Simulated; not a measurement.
# TeClRh3S3, r2SCAN: a self-consistent calculation at fixed positions

Program: an electronic-structure code (development build), plane waves with its own PAW datasets. The cell is a known structure type with other elements put in, at an estimated volume. It was generated, and needn't be a real material.

## Input

Lengths are in Å, energies in eV and positions fractional. Keys for the starting density, mixing and convergence are left out.

```yaml
crystal:
  lattice:
    - [3.706807, 2.140126, 3.492302]
    - [-3.706807, 2.140126, 3.492302]
    - [0.0, -4.280252, 3.492302]
  atoms:
    - { symbol: Te, position: [0.25, 0.25, 0.25] }
    - { symbol: Cl, position: [0.5691, 0.5691, 0.5691] }
    - { symbol: Rh, position: [0.7684, 0.1991, 0.7684] }
    - { symbol: Rh, position: [0.7684, 0.7684, 0.1991] }
    - { symbol: Rh, position: [0.1991, 0.7684, 0.7684] }
    - { symbol: S, position: [0.9734, 0.4641, 0.9734] }
    - { symbol: S, position: [0.9734, 0.9734, 0.4641] }
    - { symbol: S, position: [0.4641, 0.9734, 0.9734] }
kpoints:
  mp_grid: { grid: [4, 4, 4], shift: [0.5, 0.5, 0.5] }
magnetization:
  spin_polarized: false
scf:
  occupations: { method: fermi_dirac, width: 0.0381 }
  lower_state_search: "off"
hamiltonian:
  pseudopotentials: { kind: paw }
  xc: r2scan
basis:
  ecutwfc: 500
```

## Result

- Free energy: -30041.8673 eV per cell, -3755.2334 eV per atom (its zero depends on the PAW datasets)
- Energy extrapolated to zero smearing: -30041.8486 eV per cell
- Valence electrons: 92
- k-points at the start of the run: 10
- Spin: not polarised

Electrons near each atom are the smooth valence density's integral over a sphere (radii in Å: Te 1.40, Cl 1.28, Rh 1.40, S 1.32). The spheres may overlap, only waves up to 11 Å⁻¹ are summed, and the values aren't ionic charges.

| Atom | Electrons |
|---|---|
| Te 1 | 14.13 |
| Cl 2 | 6.31 |
| Rh 3 | 16.29 |
| Rh 4 | 16.29 |
| Rh 5 | 16.29 |
| S 6 | 5.57 |
| S 7 | 5.57 |
| S 8 | 5.57 |

Long-wave Fourier components of the smooth valence density, as its integral over the cell times exp(-iG·r), in electrons:

| h k l | d, Å | Re | Im |
|---|---|---|---|
| 1 0 0 | 5.474 | 7.47 | 4.90 |
| 0 1 0 | 5.474 | 7.47 | 4.90 |
| 0 0 1 | 5.474 | 7.47 | 4.90 |
| 1 1 0 | 4.059 | 1.10 | 3.04 |
| 1 0 1 | 4.059 | 1.10 | 3.04 |
| 0 1 1 | 4.059 | 1.10 | 3.04 |
| 1 -1 0 | 3.707 | 1.79 | 0.00 |
| 0 1 -1 | 3.707 | 1.79 | 0.00 |
| 1 0 -1 | 3.707 | 1.79 | 0.00 |
| 1 1 1 | 3.492 | -12.4 | 45.0 |
| 1 1 -1 | 3.069 | -9.90 | -39.4 |
| 1 -1 1 | 3.069 | -9.90 | -39.4 |
| 1 -1 -1 | 3.069 | -9.90 | 39.4 |
| 2 0 0 | 2.737 | -27.7 | -1.36 |

This state isn't known to be the ground state.
